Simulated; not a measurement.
# Ir8Al4, r2SCAN: a self-consistent calculation at fixed positions

Program: an electronic-structure code (development build), plane waves with its own PAW datasets. The cell is a known structure type with other elements put in, then strained and with its atoms displaced. It was generated, and needn't be a real material.

## Input

Lengths are in Å, energies in eV and positions fractional. Keys for the starting density, mixing and convergence are left out.

```yaml
crystal:
  lattice:
    - [5.380959, 0.020021, -0.084053]
    - [-2.673141, 4.247016, 0.049352]
    - [-0.136349, 0.013721, 8.48971]
  atoms:
    - { symbol: Ir, position: [0.980409, 0.97256, 0.02767] }
    - { symbol: Ir, position: [0.003382, 0.973121, 0.505959] }
    - { symbol: Ir, position: [0.853726, 0.664318, 0.233369] }
    - { symbol: Ir, position: [0.225101, 0.8183, 0.765297] }
    - { symbol: Ir, position: [0.361251, 0.215948, 0.250005] }
    - { symbol: Ir, position: [0.155873, 0.349208, 0.723092] }
    - { symbol: Ir, position: [0.809109, 0.116785, 0.231044] }
    - { symbol: Ir, position: [0.663746, 0.830493, 0.745574] }
    - { symbol: Al, position: [0.346824, 0.693792, 0.072853] }
    - { symbol: Al, position: [0.649245, 0.304932, 0.520739] }
    - { symbol: Al, position: [0.293933, 0.671385, 0.406403] }
    - { symbol: Al, position: [0.704245, 0.322469, 0.941365] }
kpoints:
  mp_grid: { grid: [4, 4, 2], shift: [0.0, 0.0, 0.5] }
magnetization:
  spin_polarized: false
scf:
  occupations: { method: fermi_dirac }
  lower_state_search: "off"
hamiltonian:
  pseudopotentials: { kind: paw }
  xc: r2scan
basis:
  ecutwfc: 500
```

## Result

- Free energy: -97747.6683 eV per cell, -8145.6390 eV per atom (its zero depends on the PAW datasets)
- Energy extrapolated to zero smearing: -97747.5270 eV per cell
- Valence electrons: 148
- k-points at the start of the run: 16
- Spin: not polarised

Electrons near each atom are the smooth valence density's integral over a sphere (radii in Å: Ir 1.40, Al 1.40). The spheres may overlap, only waves up to 11 Å⁻¹ are summed, and the values aren't ionic charges.

| Atom | Electrons |
|---|---|
| Ir 1 | 16.63 |
| Ir 2 | 16.12 |
| Ir 3 | 16.82 |
| Ir 4 | 16.41 |
| Ir 5 | 16.32 |
| Ir 6 | 16.47 |
| Ir 7 | 16.52 |
| Ir 8 | 16.26 |
| Al 9 | 1.98 |
| Al 10 | 1.86 |
| Al 11 | 1.91 |
| Al 12 | 1.85 |

Long-wave Fourier components of the smooth valence density, as its integral over the cell times exp(-iG·r), in electrons:

| h k l | d, Å | Re | Im |
|---|---|---|---|
| 0 0 1 | 8.486 | 1.71 | -3.51 |
| 1 0 0 | 4.564 | 31.0 | 1.31 |
| 1 -1 0 | 4.531 | 31.2 | 3.07 |
| 0 1 0 | 4.257 | 33.1 | 6.73 |
| 0 0 2 | 4.243 | -47.3 | -12.9 |
| 1 0 -1 | 4.062 | -22.2 | 7.71 |
| 1 -1 -1 | 4.045 | 22.1 | 8.46 |
| 1 0 1 | 3.978 | 22.5 | 1.61 |
| 1 -1 1 | 3.950 | -25.9 | -9.46 |
| 0 1 1 | 3.810 | -17.9 | -0.06 |
| 0 1 -1 | 3.800 | 21.4 | 5.57 |
| 1 0 -2 | 3.147 | 10.8 | 8.90 |
| 1 -1 -2 | 3.142 | 7.45 | 0.55 |
| 1 0 2 | 3.070 | 18.3 | -6.53 |

This state isn't known to be the ground state.
